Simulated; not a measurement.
# Hg2O2, PBE: a self-consistent calculation at fixed positions

Program: an electronic-structure code (development build), plane waves with its own PAW datasets. The cell is a known structure type with other elements put in, then strained and with its atoms displaced. It was generated, and needn't be a real material.

## Input

Lengths are in Å, energies in eV and positions fractional. Keys for the starting density, mixing and convergence are left out.

```yaml
crystal:
  lattice:
    - [0.004227, 3.942737, -0.014409]
    - [3.932376, 0.004227, 0.014292]
    - [1.951395, 1.990527, -4.654797]
  atoms:
    - { symbol: Hg, position: [0.143899, 0.094515, 0.777594] }
    - { symbol: Hg, position: [0.883612, 0.912237, 0.244158] }
    - { symbol: O, position: [0.301071, 0.382225, 0.302637] }
    - { symbol: O, position: [0.684023, 0.609323, 0.698698] }
kpoints:
  mp_grid: { grid: [5, 5, 4], shift: [0.5, 0.5, 0.0] }
magnetization:
  spin_polarized: false
scf:
  occupations: { method: fermi_dirac }
  lower_state_search: "off"
hamiltonian:
  pseudopotentials: { kind: paw }
  xc: pbe
basis:
  ecutwfc: 420
```

## Result

- Free energy: -28753.6443 eV per cell, -7188.4111 eV per atom (its zero depends on the PAW datasets)
- Energy extrapolated to zero smearing: -28753.5762 eV per cell
- Valence electrons: 52
- k-points at the start of the run: 51
- Spin: not polarised

Electrons near each atom are the smooth valence density's integral over a sphere (radii in Å: Hg 1.40, O 0.95). The spheres may overlap, only waves up to 11 Å⁻¹ are summed, and the values aren't ionic charges.

| Atom | Electrons |
|---|---|
| Hg 1 | 18.81 |
| Hg 2 | 18.85 |
| O 3 | 5.34 |
| O 4 | 5.37 |

Long-wave Fourier components of the smooth valence density, as its integral over the cell times exp(-iG·r), in electrons:

| h k l | d, Å | Re | Im |
|---|---|---|---|
| 0 0 1 | 4.655 | 0.10 | -0.21 |
| 1 0 1 | 3.640 | 15.0 | -3.83 |
| 0 1 0 | 3.632 | 16.5 | -0.70 |
| 1 0 0 | 3.621 | 15.9 | -1.84 |
| 0 1 1 | 3.613 | 14.1 | -1.67 |
| 1 1 1 | 2.787 | 31.3 | -3.51 |
| 1 -1 0 | 2.781 | 30.0 | -1.33 |
| 1 0 2 | 2.447 | -3.86 | 2.55 |
| 0 1 -1 | 2.445 | -2.68 | -0.23 |
| 1 0 -1 | 2.430 | -5.84 | 0.61 |
| 0 1 2 | 2.427 | -6.77 | 2.38 |
| 1 -1 1 | 2.398 | 8.11 | -0.91 |
| 1 1 2 | 2.391 | -1.47 | -0.32 |
| 1 1 0 | 2.391 | 1.25 | -0.60 |

This state isn't known to be the ground state.
